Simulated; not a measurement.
# Al2W2O8, PBE: a self-consistent calculation at fixed positions

Program: an electronic-structure code (development build), plane waves with its own PAW datasets. The cell matches entry 1544388 of the Crystallography Open Database, at 1.016 times its volume per atom.

## Input

Lengths are in Å, energies in eV and positions fractional. Keys for the starting density, mixing and convergence are left out.

```yaml
crystal:
  lattice:
    - [4.558892, 2.867844, 0.0]
    - [4.558892, -2.867844, 0.0]
    - [0.182426, 0.0, -4.561778]
  atoms:
    - { symbol: Al, position: [0.259, 0.259, 0.5142] }
    - { symbol: Al, position: [0.741, 0.741, 0.4858] }
    - { symbol: W, position: [0.7716, 0.2284, 0.0] }
    - { symbol: W, position: [0.2284, 0.7716, 0.0] }
    - { symbol: O, position: [0.3953, 0.9055, 0.6988] }
    - { symbol: O, position: [0.0945, 0.6047, 0.3012] }
    - { symbol: O, position: [0.6047, 0.0945, 0.3012] }
    - { symbol: O, position: [0.9055, 0.3953, 0.6988] }
    - { symbol: O, position: [0.1141, 0.1141, 0.2209] }
    - { symbol: O, position: [0.8859, 0.8859, 0.7791] }
    - { symbol: O, position: [0.4023, 0.4023, 0.8025] }
    - { symbol: O, position: [0.5977, 0.5977, 0.1975] }
kpoints:
  mp_grid: { grid: [4, 4, 4], shift: [0.0, 0.0, 0.5] }
magnetization:
  spin_polarized: false
scf:
  occupations: { method: fermi_dirac }
  lower_state_search: "off"
hamiltonian:
  pseudopotentials: { kind: paw }
  xc: pbe
basis:
  ecutwfc: 420
```

## Result

- Free energy: -26393.7875 eV per cell, -2199.4823 eV per atom (its zero depends on the PAW datasets)
- Energy extrapolated to zero smearing: -26393.7860 eV per cell
- Valence electrons: 82
- k-points at the start of the run: 20
- Spin: not polarised

Electrons near each atom are the smooth valence density's integral over a sphere (radii in Å: Al 1.40, W 1.40, O 0.95). The spheres may overlap, only waves up to 11 Å⁻¹ are summed, and the values aren't ionic charges.

| Atom | Electrons |
|---|---|
| Al 1 | 3.73 |
| Al 2 | 3.73 |
| W 3 | 13.34 |
| W 4 | 13.34 |
| O 5 | 5.87 |
| O 6 | 5.87 |
| O 7 | 5.87 |
| O 8 | 5.87 |
| O 9 | 5.83 |
| O 10 | 5.83 |
| O 11 | 5.83 |
| O 12 | 5.83 |

Long-wave Fourier components of the smooth valence density, as its integral over the cell times exp(-iG·r), in electrons:

| h k l | d, Å | Re | Im |
|---|---|---|---|
| 0 1 0 | 4.854 | 2.39 | 0.00 |
| 1 0 0 | 4.854 | 2.39 | 0.00 |
| 0 0 1 | 4.562 | 16.1 | 0.00 |
| 1 1 0 | 4.555 | 15.8 | 0.00 |
| 0 1 1 | 3.360 | 0.63 | 0.00 |
| 1 0 1 | 3.360 | 0.63 | 0.00 |
| 1 1 1 | 3.290 | 19.4 | 0.00 |
| 0 1 -1 | 3.289 | 1.29 | 0.00 |
| 1 0 -1 | 3.289 | 1.29 | 0.00 |
| 1 1 -1 | 3.161 | 19.8 | 0.00 |
| 1 -1 0 | 2.868 | -12.4 | 0.00 |
| 1 2 0 | 2.684 | -0.95 | 0.00 |
| 2 1 0 | 2.684 | -0.95 | 0.00 |
| 1 -1 1 | 2.428 | -1.99 | 0.00 |

This state isn't known to be the ground state.
